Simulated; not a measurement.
# FeO3Ba, HSE06: a self-consistent calculation at fixed positions

Program: an electronic-structure code (development build), plane waves with its own PAW datasets. The cell is strained, with displaced atoms. It was generated, and needn't be a real material.

## Input

Lengths are in Å, energies in eV and positions fractional. Keys for the starting density, mixing and convergence are left out.

```yaml
crystal:
  lattice:
    - [4.058747, -0.060027, -0.048812]
    - [-0.060027, 4.134568, 0.007307]
    - [-0.048812, 0.007307, 4.122215]
  atoms:
    - { symbol: Fe, position: [0.512157, 0.503003, 0.505435], spin: 4.0 }
    - { symbol: O, position: [0.513582, 0.473975, 0.002081] }
    - { symbol: O, position: [0.998085, 0.490565, 0.499934] }
    - { symbol: O, position: [0.490175, 0.00981, 0.49211] }
    - { symbol: Ba, position: [0.014763, 0.980038, 0.999071] }
kpoints:
  mp_grid: { grid: [3, 3, 3], shift: [0, 0, 0] }
magnetization:
  spin_polarized: true
scf:
  occupations: { method: fermi_dirac }
hamiltonian:
  pseudopotentials: { kind: paw }
  xc: hse06
basis:
  ecutwfc: 420
```

## Result

The hybrid ran on the mesh above. Its free energy and density were then corrected to a 5×4×5 mesh, by adding the change that a PBE run showed between the two meshes.

- Free energy: -12136.7861 eV per cell, -2427.3572 eV per atom (its zero depends on the PAW datasets)
- Valence electrons: 44
- k-points at the start of the run: 14
- Spin: collinear
- Total spin moment of the cell: about 4.1 μB

Electrons near each atom are the smooth valence density's integral over a sphere (radii in Å: Fe 1.40, O 0.95, Ba 1.40). The spheres may overlap, only waves up to 11 Å⁻¹ are summed, and the values aren't ionic charges. The spin moments are the program's own, from other spheres that don't overlap.

| Atom | Electrons | Spin moment, μB |
|---|---|---|
| Fe 1 | 15.47 | 3.73 |
| O 2 | 5.61 | -0.02 |
| O 3 | 5.62 | 0.00 |
| O 4 | 5.61 | -0.02 |
| Ba 5 | 7.37 | 0.00 |

Long-wave Fourier components of the smooth valence density, as its integral over the cell times exp(-iG·r), in electrons:

| h k l | d, Å | Re | Im |
|---|---|---|---|
| 0 1 0 | 4.133 | -12.5 | -0.57 |
| 0 0 1 | 4.121 | -12.5 | 0.14 |
| 1 0 0 | 4.057 | -12.5 | 0.67 |
| 1 -1 0 | 2.938 | 9.55 | -2.79 |
| 1 0 -1 | 2.926 | 9.69 | -0.47 |
| 0 1 1 | 2.923 | 9.68 | -0.50 |
| 0 1 -1 | 2.914 | 9.72 | 0.53 |
| 1 0 1 | 2.857 | 9.39 | -0.61 |
| 1 1 0 | 2.854 | 9.42 | -0.90 |
| 1 -1 -1 | 2.415 | 3.55 | -1.01 |
| 1 -1 1 | 2.371 | 3.33 | -0.02 |
| 1 1 -1 | 2.362 | 3.46 | 1.06 |
| 1 1 1 | 2.330 | 3.37 | 1.98 |
| 0 2 0 | 2.067 | 18.8 | 0.92 |

This state isn't known to be the ground state. A hybrid can settle in a wrong state on a partly filled d or f shell, so these values are doubtful.
